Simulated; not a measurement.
# Fe2O2Ga2, PBE +U: a self-consistent calculation at fixed positions

Program: an electronic-structure code (development build), plane waves with its own PAW datasets. The cell is a known structure type with other elements put in, then strained and with its atoms displaced. It was generated, and needn't be a real material.

## Input

Lengths are in Å, energies in eV and positions fractional. Keys for the starting density, mixing and convergence are left out.

```yaml
crystal:
  lattice:
    - [3.312469, 0.00804, -0.00282]
    - [0.008018, 3.301562, -0.003147]
    - [-0.005976, -0.006686, 6.992595]
  atoms:
    - { symbol: Fe, position: [0.992739, 0.50305, 0.070207] }
    - { symbol: Fe, position: [0.504526, 0.010996, 0.926555] }
    - { symbol: O, position: [0.006498, 0.998208, 0.941287] }
    - { symbol: O, position: [0.500061, 0.484173, 0.070061] }
    - { symbol: Ga, position: [0.98979, 0.996132, 0.298959] }
    - { symbol: Ga, position: [0.497494, 0.509676, 0.702945] }
kpoints:
  mp_grid: { grid: [5, 5, 3], shift: [0.0, 0.0, 0.5] }
magnetization:
  spin_polarized: true
scf:
  occupations: { method: cold, width: 0.2088 }
hamiltonian:
  pseudopotentials: { kind: paw }
  xc: pbe
  hubbard:
    projectors: all-electron-ortho-atomic
    sites: [{ species: Fe, l: d, u_eff: 3.35 }]
basis:
  ecutwfc: 420
```

## Result

- Free energy: -17649.1185 eV per cell, -2941.5198 eV per atom (its zero depends on the PAW datasets)
- Energy extrapolated to zero smearing: -17649.1201 eV per cell
- Valence electrons: 70
- k-points at the start of the run: 38
- Spin: collinear
- Total spin moment of the cell: about 4.3 μB

Electrons near each atom are the smooth valence density's integral over a sphere (radii in Å: Fe 1.40, O 0.95, Ga 1.40). The spheres may overlap, only waves up to 11 Å⁻¹ are summed, and the values aren't ionic charges. The spin moments are the program's own, from other spheres that don't overlap.

| Atom | Electrons | Spin moment, μB |
|---|---|---|
| Fe 1 | 18.48 | 1.59 |
| Fe 2 | 18.35 | 1.63 |
| O 3 | 6.12 | 0.13 |
| O 4 | 6.11 | 0.16 |
| Ga 5 | 12.02 | 0.01 |
| Ga 6 | 12.06 | 0.01 |

Long-wave Fourier components of the smooth valence density, as its integral over the cell times exp(-iG·r), in electrons:

| h k l | d, Å | Re | Im |
|---|---|---|---|
| 0 0 1 | 6.993 | 30.0 | -0.05 |
| 0 0 2 | 3.496 | 5.61 | 0.04 |
| 1 0 0 | 3.312 | -0.04 | 1.17 |
| 0 1 0 | 3.301 | 0.01 | -0.20 |
| 1 0 -1 | 2.995 | -0.73 | 24.4 |
| 1 0 1 | 2.992 | 0.96 | -23.4 |
| 0 1 -1 | 2.988 | -0.03 | 2.57 |
| 0 1 1 | 2.983 | -0.16 | -4.72 |
| 1 0 -2 | 2.407 | 0.96 | 1.34 |
| 0 1 -2 | 2.403 | -0.38 | -30.8 |
| 1 0 2 | 2.403 | 0.69 | -1.27 |
| 0 1 2 | 2.398 | 0.72 | 28.7 |
| 1 1 0 | 2.344 | 3.37 | 1.29 |
| 1 -1 0 | 2.333 | 3.33 | -0.69 |

This state isn't known to be the ground state.
